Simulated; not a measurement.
# Ir2Sb2S2, PBEsol: a self-consistent calculation at fixed positions

Program: an electronic-structure code (development build), plane waves with its own PAW datasets. The cell is a known structure type with other elements put in, at an estimated volume. It was generated, and needn't be a real material.

## Input

Lengths are in Å, energies in eV and positions fractional. Keys for the starting density, mixing and convergence are left out.

```yaml
crystal:
  lattice:
    - [5.02284867, 0.0, 0.0]
    - [0.0, 6.03195337, 0.0]
    - [0.0, 0.0, 3.71894896]
  atoms:
    - { symbol: Ir, position: [0.2806, 0.0, 0.0], spin: 1, spin_axis: [-0.80641, 0.23316, -0.54345] }
    - { symbol: Ir, position: [0.7194, 0.5, 0.5], spin: 1, spin_axis: [0.40717, 0.4514, -0.79401] }
    - { symbol: Sb, position: [0.0412, 0.374, 0.0] }
    - { symbol: Sb, position: [0.9588, 0.874, 0.5] }
    - { symbol: S, position: [0.454, 0.6337, 0.0] }
    - { symbol: S, position: [0.546, 0.1337, 0.5] }
kpoints:
  mp_grid: { grid: [4, 3, 5], shift: [0.5, 0.5, 0.5] }
magnetization:
  noncollinear: true
  spin_orbit: false
scf:
  occupations: { method: fermi_dirac }
hamiltonian:
  pseudopotentials: { kind: paw }
  xc: pbesol
basis:
  ecutwfc: 420
```

## Result

- Free energy: -38186.8560 eV per cell, -6364.4760 eV per atom (its zero depends on the PAW datasets)
- Energy extrapolated to zero smearing: -38186.8533 eV per cell
- Valence electrons: 76
- k-points at the start of the run: 12
- Spin: spinor wavefunctions, with every site's spin moment under 0.01 μB

Electrons near each atom are the smooth valence density's integral over a sphere (radii in Å: Ir 1.40, Sb 1.40, S 1.32). The spheres may overlap, only waves up to 11 Å⁻¹ are summed, and the values aren't ionic charges.

| Atom | Electrons |
|---|---|
| Ir 1 | 16.29 |
| Ir 2 | 16.29 |
| Sb 3 | 13.31 |
| Sb 4 | 13.31 |
| S 5 | 5.51 |
| S 6 | 5.51 |

Long-wave Fourier components of the smooth valence density, as its integral over the cell times exp(-iG·r), in electrons:

| h k l | d, Å | Re | Im |
|---|---|---|---|
| 1 0 0 | 5.023 | 9.53 | 0.00 |
| 1 1 0 | 3.860 | -2.34 | -18.8 |
| 1 -1 0 | 3.860 | 2.34 | -18.8 |
| 0 1 1 | 3.166 | 4.25 | -9.01 |
| 0 1 -1 | 3.166 | 4.25 | -9.01 |
| 0 2 0 | 3.016 | 19.3 | 12.6 |
| 1 0 1 | 2.989 | 0.00 | -25.5 |
| 1 0 -1 | 2.989 | 0.00 | -25.5 |
| 1 1 1 | 2.678 | -11.5 | -13.9 |
| 1 1 -1 | 2.678 | -11.5 | -13.9 |
| 1 -1 1 | 2.678 | -11.5 | 13.9 |
| 1 -1 -1 | 2.678 | -11.5 | 13.9 |
| 1 2 0 | 2.586 | -2.91 | 18.6 |
| 1 -2 0 | 2.586 | -2.91 | -18.6 |

This state isn't known to be the ground state.
